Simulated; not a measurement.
# Cd2CaSb2, a composed functional: a self-consistent calculation at fixed positions

Program: an electronic-structure code (development build), plane waves with its own PAW datasets. The cell is a known structure type with other elements put in, at an estimated volume. It was generated, and needn't be a real material.

## Input

Lengths are in Å, energies in eV and positions fractional. Keys for the starting density, mixing and convergence are left out.

```yaml
crystal:
  lattice:
    - [4.663817, 0.0, 0.0]
    - [-2.331908, 4.038985, 0.0]
    - [0.0, 0.0, 7.838488]
  atoms:
    - { symbol: Cd, position: [0.3333, 0.6667, 0.6307] }
    - { symbol: Cd, position: [0.6667, 0.3333, 0.3693] }
    - { symbol: Ca, position: [0.0, 0.0, 0.0] }
    - { symbol: Sb, position: [0.3333, 0.6667, 0.2571] }
    - { symbol: Sb, position: [0.6667, 0.3333, 0.7429] }
kpoints:
  mp_grid: { grid: [5, 5, 3], shift: [0.0, 0.0, 0.5] }
magnetization:
  spin_polarized: false
scf:
  occupations: { method: fermi_dirac }
  lower_state_search: "off"
hamiltonian:
  pseudopotentials: { kind: paw }
  xc: { exchange: r2scan, correlation: pbe }
basis:
  ecutwfc: 500
```

## Result

- Free energy: -31357.7912 eV per cell, -6271.5582 eV per atom (its zero depends on the PAW datasets)
- Energy extrapolated to zero smearing: -31357.7906 eV per cell
- Valence electrons: 80
- k-points at the start of the run: 24
- Spin: not polarised

Electrons near each atom are the smooth valence density's integral over a sphere (radii in Å: Cd 1.40, Ca 1.40, Sb 1.40). The spheres may overlap, only waves up to 11 Å⁻¹ are summed, and the values aren't ionic charges.

| Atom | Electrons |
|---|---|
| Cd 1 | 18.72 |
| Cd 2 | 18.72 |
| Ca 3 | 8.27 |
| Sb 4 | 13.25 |
| Sb 5 | 13.25 |

Long-wave Fourier components of the smooth valence density, as its integral over the cell times exp(-iG·r), in electrons:

| h k l | d, Å | Re | Im |
|---|---|---|---|
| 0 0 1 | 7.838 | -17.8 | 0.00 |
| 0 1 0 | 4.039 | -20.0 | 0.00 |
| 1 0 0 | 4.039 | -20.0 | 0.00 |
| 1 -1 0 | 4.039 | -20.0 | 0.00 |
| 0 0 2 | 3.919 | -17.1 | 0.00 |
| 0 1 1 | 3.590 | 15.7 | 0.00 |
| 0 1 -1 | 3.590 | 18.1 | 0.00 |
| 1 0 1 | 3.590 | 18.1 | 0.00 |
| 1 0 -1 | 3.590 | 15.7 | 0.00 |
| 1 -1 1 | 3.590 | 15.7 | 0.00 |
| 1 -1 -1 | 3.590 | 18.1 | 0.00 |
| 0 1 2 | 2.813 | 35.5 | 0.00 |
| 0 1 -2 | 2.813 | -6.40 | 0.00 |
| 1 0 2 | 2.813 | -6.40 | 0.00 |

This state isn't known to be the ground state.
